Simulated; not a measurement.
# Br12Ti4Cs4, a composed functional: a self-consistent calculation at fixed positions

Program: an electronic-structure code (development build), plane waves with its own PAW datasets. The cell is a slab in vacuum. It was generated, and needn't be a real material.

## Input

Lengths are in Å, energies in eV and positions fractional. Keys for the starting density, mixing and convergence are left out.

```yaml
crystal:
  lattice:
    - [7.799954, 0.0, 0.0]
    - [0.097222, 6.227239, 0.0]
    - [0.0, 0.0, 29.28570605]
  atoms:
    - { symbol: Br, position: [0.601644, 0.219125, 0.47466768] }
    - { symbol: Br, position: [0.136778, 0.189835, 0.70052597] }
    - { symbol: Br, position: [0.627912, 0.723334, 0.41041248] }
    - { symbol: Br, position: [0.161393, 0.745361, 0.6370531] }
    - { symbol: Br, position: [0.380155, 0.254316, 0.3743532] }
    - { symbol: Br, position: [0.874953, 0.223274, 0.59074899] }
    - { symbol: Br, position: [0.164946, 0.761408, 0.41167415] }
    - { symbol: Br, position: [0.641686, 0.689147, 0.63828591] }
    - { symbol: Br, position: [0.139965, 0.209837, 0.48239078] }
    - { symbol: Br, position: [0.632975, 0.184692, 0.70975602] }
    - { symbol: Br, position: [0.862278, 0.745329, 0.2932707] }
    - { symbol: Br, position: [0.361445, 0.754659, 0.51873863] }
    - { symbol: Ti, position: [0.400973, 0.988496, 0.43962879] }
    - { symbol: Ti, position: [0.885802, 0.957841, 0.66927128] }
    - { symbol: Ti, position: [0.402937, 0.490016, 0.44082313] }
    - { symbol: Ti, position: [0.913628, 0.471267, 0.66979711] }
    - { symbol: Cs, position: [0.362776, 0.77308, 0.29024398] }
    - { symbol: Cs, position: [0.905592, 0.718473, 0.52102069] }
    - { symbol: Cs, position: [0.894016, 0.250638, 0.36168042] }
    - { symbol: Cs, position: [0.380279, 0.22069, 0.59840235] }
kpoints:
  mp_grid: { grid: [3, 3, 1], shift: [0.5, 0.0, 0.0] }
magnetization:
  spin_polarized: false
scf:
  occupations: { method: methfessel_paxton, width: 0.0383 }
  lower_state_search: "off"
hamiltonian:
  pseudopotentials: { kind: paw }
  xc: { exchange: { slater: 0.87, rpbe: 0.13 }, correlation: pbesol }
efield:
  axis: 3
  dipole_correction: true
  amplitude: -0.246
basis:
  ecutwfc: 420
```

## Result

- Free energy: -63859.1082 eV per cell, -3192.9554 eV per atom (its zero depends on the PAW datasets)
- Energy extrapolated to zero smearing: -63859.1070 eV per cell
- Valence electrons: 168
- k-points at the start of the run: 5
- Spin: not polarised

Electrons near each atom are the smooth valence density's integral over a sphere (radii in Å: Br 1.40, Ti 1.40, Cs 1.40). The spheres may overlap, only waves up to 11 Å⁻¹ are summed, and the values aren't ionic charges.

| Atom | Electrons |
|---|---|
| Br 1 | 6.20 |
| Br 2 | 6.07 |
| Br 3 | 6.14 |
| Br 4 | 6.04 |
| Br 5 | 6.17 |
| Br 6 | 6.02 |
| Br 7 | 6.13 |
| Br 8 | 6.04 |
| Br 9 | 6.03 |
| Br 10 | 5.99 |
| Br 11 | 6.01 |
| Br 12 | 6.04 |
| Ti 13 | 11.08 |
| Ti 14 | 10.65 |
| Ti 15 | 10.99 |
| Ti 16 | 10.60 |
| Cs 17 | 6.65 |
| Cs 18 | 6.65 |
| Cs 19 | 6.65 |
| Cs 20 | 6.65 |

Long-wave Fourier components of the smooth valence density, as the integral over the cell of the density times exp(-iG·r), in electrons:

| h k l | d, Å | Re | Im |
|---|---|---|---|
| 0 0 1 | 29.286 | -116 | 10.8 |
| 0 0 2 | 14.643 | 15.8 | -3.77 |
| 0 0 3 | 9.762 | 34.4 | -20.5 |
| 1 0 0 | 7.799 | -1.33 | -3.83 |
| 1 0 1 | 7.536 | -6.99 | 30.0 |
| 1 0 -1 | 7.536 | 23.6 | -11.6 |
| 0 0 4 | 7.321 | -15.6 | 41.8 |
| 1 0 2 | 6.883 | -3.02 | -44.6 |
| 1 0 -2 | 6.883 | -38.9 | 8.28 |
| 0 1 0 | 6.227 | 5.55 | 1.92 |
| 1 0 3 | 6.093 | 13.0 | 34.9 |
| 1 0 -3 | 6.093 | 32.8 | 1.32 |
| 0 1 1 | 6.091 | 11.3 | 2.28 |
| 0 1 -1 | 6.091 | -16.1 | -2.96 |

This state isn't known to be the ground state.
